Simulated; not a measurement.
# Na6P2S8, r2SCAN: a self-consistent calculation at fixed positions

Program: an electronic-structure code (development build), plane waves with its own PAW datasets. The cell is strained, with displaced atoms. It was generated, and needn't be a real material.

## Input

Lengths are in Å, energies in eV and positions fractional. Keys for the starting density, mixing and convergence are left out.

```yaml
crystal:
  lattice:
    - [6.99239, -0.074073, -0.045682]
    - [-0.074073, 6.882935, -0.056743]
    - [-0.0465, -0.057759, 7.233728]
  atoms:
    - { symbol: Na, position: [0.024145, 0.494037, 0.424883] }
    - { symbol: Na, position: [0.502451, 0.982583, 0.565468] }
    - { symbol: Na, position: [0.490585, 0.0166, 0.079746] }
    - { symbol: Na, position: [0.996598, 0.49734, 0.925121] }
    - { symbol: Na, position: [0.001471, 0.011682, 0.991854] }
    - { symbol: Na, position: [0.498853, 0.508353, 0.495145] }
    - { symbol: P, position: [0.011874, 0.000798, 0.491302] }
    - { symbol: P, position: [0.511097, 0.518937, 0.992866] }
    - { symbol: S, position: [0.306058, 0.35767, 0.161865] }
    - { symbol: S, position: [0.342472, 0.679041, 0.843647] }
    - { symbol: S, position: [0.665707, 0.650167, 0.179065] }
    - { symbol: S, position: [0.655133, 0.31206, 0.823946] }
    - { symbol: S, position: [0.81345, 0.159255, 0.338655] }
    - { symbol: S, position: [0.837482, 0.826491, 0.653967] }
    - { symbol: S, position: [0.18781, 0.853931, 0.350444] }
    - { symbol: S, position: [0.153204, 0.190637, 0.654118] }
kpoints:
  mp_grid: { grid: [3, 3, 3], shift: [0.5, 0.0, 0.0] }
magnetization:
  spin_polarized: false
scf:
  occupations: { method: fermi_dirac }
  lower_state_search: "off"
hamiltonian:
  pseudopotentials: { kind: paw }
  xc: r2scan
total_charge: -2
basis:
  ecutwfc: 500
```

## Result

- Free energy: -17698.4959 eV per cell, -1106.1560 eV per atom (its zero depends on the PAW datasets)
- Energy extrapolated to zero smearing: -17698.3968 eV per cell
- Valence electrons: 114
- k-points at the start of the run: 14
- Spin: not polarised

Electrons near each atom are the smooth valence density's integral over a sphere (radii in Å: Na 1.40, P 1.39, S 1.32). The spheres may overlap, only waves up to 11 Å⁻¹ are summed, and the values aren't ionic charges.

| Atom | Electrons |
|---|---|
| Na 1 | 8.30 |
| Na 2 | 8.31 |
| Na 3 | 8.27 |
| Na 4 | 8.28 |
| Na 5 | 8.21 |
| Na 6 | 8.26 |
| P 7 | 5.91 |
| P 8 | 5.77 |
| S 9 | 5.46 |
| S 10 | 5.64 |
| S 11 | 5.68 |
| S 12 | 5.47 |
| S 13 | 5.51 |
| S 14 | 5.52 |
| S 15 | 5.72 |
| S 16 | 5.62 |

Long-wave Fourier components of the smooth valence density, as its integral over the cell times exp(-iG·r), in electrons:

| h k l | d, Å | Re | Im |
|---|---|---|---|
| 0 0 1 | 7.232 | -1.86 | -0.72 |
| 1 0 0 | 6.991 | -0.63 | -1.81 |
| 0 1 0 | 6.881 | -0.38 | -0.72 |
| 1 0 -1 | 5.060 | 1.27 | -0.91 |
| 0 1 -1 | 5.027 | -0.75 | -1.99 |
| 1 0 1 | 4.994 | -1.13 | 1.50 |
| 1 -1 0 | 4.958 | -0.59 | 3.73 |
| 0 1 1 | 4.945 | -1.38 | -1.65 |
| 1 1 0 | 4.852 | -0.35 | -1.80 |
| 1 -1 1 | 4.094 | -0.18 | -1.86 |
| 1 -1 -1 | 4.085 | -0.41 | -2.09 |
| 1 1 -1 | 4.069 | 0.39 | -0.93 |
| 1 1 1 | 3.991 | 0.45 | 0.61 |
| 0 0 2 | 3.616 | 23.3 | 2.01 |

This state isn't known to be the ground state.
